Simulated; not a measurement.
# Cd8Na6Sb2, r2SCAN: a self-consistent calculation at fixed positions

Program: an electronic-structure code (development build), plane waves with its own PAW datasets. The cell is a known structure type with other elements put in, at an estimated volume. It was generated, and needn't be a real material.

## Input

Lengths are in Å, energies in eV and positions fractional. Keys for the starting density, mixing and convergence are left out.

```yaml
crystal:
  lattice:
    - [6.762177, 0.0, 0.0]
    - [0.0, 7.695696, 0.0]
    - [-2.100009, 0.0, 5.963295]
  atoms:
    - { symbol: Cd, position: [0.232, 0.342, 0.471] }
    - { symbol: Cd, position: [0.768, 0.342, 0.029] }
    - { symbol: Cd, position: [0.768, 0.658, 0.529] }
    - { symbol: Cd, position: [0.232, 0.658, 0.971] }
    - { symbol: Na, position: [0.5, 0.394, 0.25] }
    - { symbol: Na, position: [0.5, 0.606, 0.75] }
    - { symbol: Sb, position: [0.0, 0.136, 0.25] }
    - { symbol: Sb, position: [0.0, 0.864, 0.75] }
    - { symbol: Cd, position: [0.203, 0.103, 0.0] }
    - { symbol: Cd, position: [0.797, 0.103, 0.5] }
    - { symbol: Cd, position: [0.797, 0.897, 0.0] }
    - { symbol: Cd, position: [0.203, 0.897, 0.5] }
    - { symbol: Na, position: [0.5, 0.874, 0.25] }
    - { symbol: Na, position: [0.5, 0.126, 0.75] }
    - { symbol: Na, position: [0.0, 0.619, 0.25] }
    - { symbol: Na, position: [0.0, 0.381, 0.75] }
kpoints:
  mp_grid: { grid: [3, 3, 3], shift: [0.5, 0.0, 0.0] }
magnetization:
  spin_polarized: false
scf:
  occupations: { method: fermi_dirac }
  lower_state_search: "off"
hamiltonian:
  pseudopotentials: { kind: paw }
  xc: r2scan
basis:
  ecutwfc: 500
```

## Result

- Free energy: -88059.1314 eV per cell, -5503.6957 eV per atom (its zero depends on the PAW datasets)
- Energy extrapolated to zero smearing: -88059.0735 eV per cell
- Valence electrons: 244
- k-points at the start of the run: 10
- Spin: not polarised

Electrons near each atom are the smooth valence density's integral over a sphere (radii in Å: Cd 1.40, Na 1.40, Sb 1.40). The spheres may overlap, only waves up to 11 Å⁻¹ are summed, and the values aren't ionic charges.

| Atom | Electrons |
|---|---|
| Cd 1 | 19.10 |
| Cd 2 | 19.10 |
| Cd 3 | 19.10 |
| Cd 4 | 19.10 |
| Na 5 | 8.50 |
| Na 6 | 8.50 |
| Sb 7 | 14.07 |
| Sb 8 | 14.07 |
| Cd 9 | 19.14 |
| Cd 10 | 19.14 |
| Cd 11 | 19.14 |
| Cd 12 | 19.14 |
| Na 13 | 8.57 |
| Na 14 | 8.57 |
| Na 15 | 8.58 |
| Na 16 | 8.58 |

Long-wave Fourier components of the smooth valence density, as its integral over the cell times exp(-iG·r), in electrons:

| h k l | d, Å | Re | Im |
|---|---|---|---|
| 0 1 0 | 7.696 | 22.8 | 0.00 |
| 1 0 0 | 6.378 | 38.7 | 0.00 |
| 1 1 0 | 4.911 | 17.2 | 0.00 |
| 1 -1 0 | 4.911 | 17.2 | 0.00 |
| 0 1 1 | 4.714 | -16.0 | 0.00 |
| 0 1 -1 | 4.714 | 16.0 | 0.00 |
| 1 1 -1 | 4.380 | 25.2 | 0.00 |
| 1 -1 -1 | 4.380 | -25.2 | 0.00 |
| 0 2 0 | 3.848 | -6.52 | 0.00 |
| 1 1 1 | 3.389 | 6.22 | 0.00 |
| 1 -1 1 | 3.389 | -6.22 | 0.00 |
| 1 2 0 | 3.295 | -2.75 | 0.00 |
| 1 -2 0 | 3.295 | -2.75 | 0.00 |
| 0 2 1 | 3.233 | 3.82 | 0.00 |

This state isn't known to be the ground state.
